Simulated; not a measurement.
# Cu2Te2, r2SCAN +U: a self-consistent calculation at fixed positions

Program: an electronic-structure code (development build), plane waves with its own PAW datasets. The cell is a slab in vacuum. It was generated, and needn't be a real material.

## Input

Lengths are in Å, energies in eV and positions fractional. Keys for the starting density, mixing and convergence are left out.

```yaml
crystal:
  lattice:
    - [6.714868, 0.0, 0.0]
    - [0.087845, -4.943029, 0.0]
    - [0.0, 0.0, 18.6413344]
  atoms:
    - { symbol: Cu, position: [0.448719, 0.790869, 0.53941493], spin: 1.0 }
    - { symbol: Cu, position: [0.540892, 0.29492, 0.54402406], spin: 1.0 }
    - { symbol: Te, position: [0.222287, 0.161982, 0.45597594], spin: 0.0 }
    - { symbol: Te, position: [0.773372, 0.68365, 0.46286386], spin: 0.0 }
kpoints:
  mp_grid: { grid: [3, 4, 1], shift: [0.0, 0.0, 0.0] }
magnetization:
  spin_polarized: true
scf:
  occupations: { method: fermi_dirac, width: 0.1163 }
hamiltonian:
  pseudopotentials: { kind: paw }
  xc: r2scan
  hubbard: { projectors: atomic, sites: [{ species: Cu, l: d, u_eff: 6.22 }] }
efield:
  axis: 3
  dipole_correction: true
basis:
  ecutwfc: 500
```

## Result

- Free energy: -27247.7999 eV per cell, -6811.9500 eV per atom (its zero depends on the PAW datasets)
- Energy extrapolated to zero smearing: -27247.7253 eV per cell
- Valence electrons: 70
- k-points at the start of the run: 7
- Spin: collinear, with every site's spin moment under 0.01 μB

Electrons near each atom are the smooth valence density's integral over a sphere (radii in Å: Cu 1.40, Te 1.40). The spheres may overlap, only waves up to 11 Å⁻¹ are summed, and the values aren't ionic charges.

| Atom | Electrons |
|---|---|
| Cu 1 | 18.25 |
| Cu 2 | 18.18 |
| Te 3 | 13.85 |
| Te 4 | 13.87 |

Long-wave Fourier components of the smooth valence density, as its integral over the cell times exp(-iG·r), in electrons:

| h k l | d, Å | Re | Im |
|---|---|---|---|
| 0 0 1 | 18.641 | -66.9 | 1.78 |
| 0 0 2 | 9.321 | 58.0 | -3.76 |
| 1 0 0 | 6.714 | -29.6 | -1.05 |
| 1 0 1 | 6.317 | 28.0 | -8.92 |
| 1 0 -1 | 6.317 | 28.9 | 10.7 |
| 0 0 3 | 6.214 | -45.0 | 5.93 |
| 1 0 2 | 5.448 | -24.4 | 18.0 |
| 1 0 -2 | 5.448 | -25.7 | -19.0 |
| 0 1 0 | 4.943 | 1.11 | 0.94 |
| 0 1 1 | 4.778 | -0.87 | -1.99 |
| 0 1 -1 | 4.778 | -1.19 | -0.28 |
| 0 0 4 | 4.660 | 29.9 | -8.08 |
| 1 0 3 | 4.560 | 19.2 | -25.3 |
| 1 0 -3 | 4.560 | 20.5 | 25.2 |

This state isn't known to be the ground state.
